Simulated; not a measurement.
# Mn2C2O6, a composed functional: a self-consistent calculation at fixed positions

Program: an electronic-structure code (development build), plane waves with its own PAW datasets. The cell is a known structure type with other elements put in, at an estimated volume. It was generated, and needn't be a real material.

## Input

Lengths are in Å, energies in eV and positions fractional. Keys for the starting density, mixing and convergence are left out.

```yaml
crystal:
  lattice:
    - [4.56271928, 0.0, 0.0]
    - [-2.28135964, 3.95143165, 0.0]
    - [-2.28135964, 1.3171409, 4.53343919]
  atoms:
    - { symbol: Mn, position: [0.0, 0.0, 0.0] }
    - { symbol: Mn, position: [0.5, 0.5, 0.5] }
    - { symbol: C, position: [0.25, 0.75, 0.75] }
    - { symbol: C, position: [0.75, 0.25, 0.25] }
    - { symbol: O, position: [0.5279, 0.75, 0.75] }
    - { symbol: O, position: [0.25, 0.0279, 0.75] }
    - { symbol: O, position: [0.9721, 0.4721, 0.75] }
    - { symbol: O, position: [0.4721, 0.25, 0.25] }
    - { symbol: O, position: [0.75, 0.9721, 0.25] }
    - { symbol: O, position: [0.0279, 0.5279, 0.25] }
kpoints:
  mp_grid: { grid: [5, 5, 4], shift: [0.5, 0.5, 0.5] }
magnetization:
  spin_polarized: false
scf:
  occupations: { method: fermi_dirac }
  lower_state_search: "off"
hamiltonian:
  pseudopotentials: { kind: paw }
  xc:
    exchange: { pbe: { weight: 1.0, kappa: 0.93, mu: 0.1992 } }
    correlation: { pbe: { weight: 1.0, beta: 0.0714 } }
basis:
  ecutwfc: 420
```

## Result

- Free energy: -11675.4761 eV per cell, -1167.5476 eV per atom (its zero depends on the PAW datasets)
- Energy extrapolated to zero smearing: -11675.3049 eV per cell
- Valence electrons: 74
- k-points at the start of the run: 30
- Spin: not polarised

Electrons near each atom are the smooth valence density's integral over a sphere (radii in Å: Mn 1.40, C 1.06, O 0.95). The spheres may overlap, only waves up to 11 Å⁻¹ are summed, and the values aren't ionic charges.

| Atom | Electrons |
|---|---|
| Mn 1 | 15.11 |
| Mn 2 | 15.11 |
| C 3 | 6.21 |
| C 4 | 6.21 |
| O 5 | 6.04 |
| O 6 | 6.04 |
| O 7 | 6.04 |
| O 8 | 6.04 |
| O 9 | 6.04 |
| O 10 | 6.04 |

Long-wave Fourier components of the smooth valence density, as its integral over the cell times exp(-iG·r), in electrons:

| h k l | d, Å | Re | Im |
|---|---|---|---|
| 0 1 1 | 3.417 | 11.5 | 0.00 |
| 1 -1 0 | 3.417 | 11.5 | 0.00 |
| 1 0 -1 | 3.417 | 11.5 | 0.00 |
| 0 1 -1 | 2.577 | 27.4 | 0.00 |
| 1 0 1 | 2.577 | 27.4 | 0.00 |
| 1 -1 -2 | 2.577 | 27.4 | 0.00 |
| 1 1 0 | 2.281 | 10.7 | 0.00 |
| 1 -2 -1 | 2.281 | 10.7 | 0.00 |
| 2 -1 -1 | 2.281 | 10.7 | 0.00 |
| 0 0 2 | 2.267 | -6.85 | 0.00 |
| 1 1 1 | 2.038 | 14.3 | 0.00 |
| 1 1 -1 | 2.038 | -14.3 | 0.00 |
| 1 -2 0 | 2.038 | 14.3 | 0.00 |
| 1 -2 -2 | 2.038 | -14.3 | 0.00 |

This state isn't known to be the ground state.
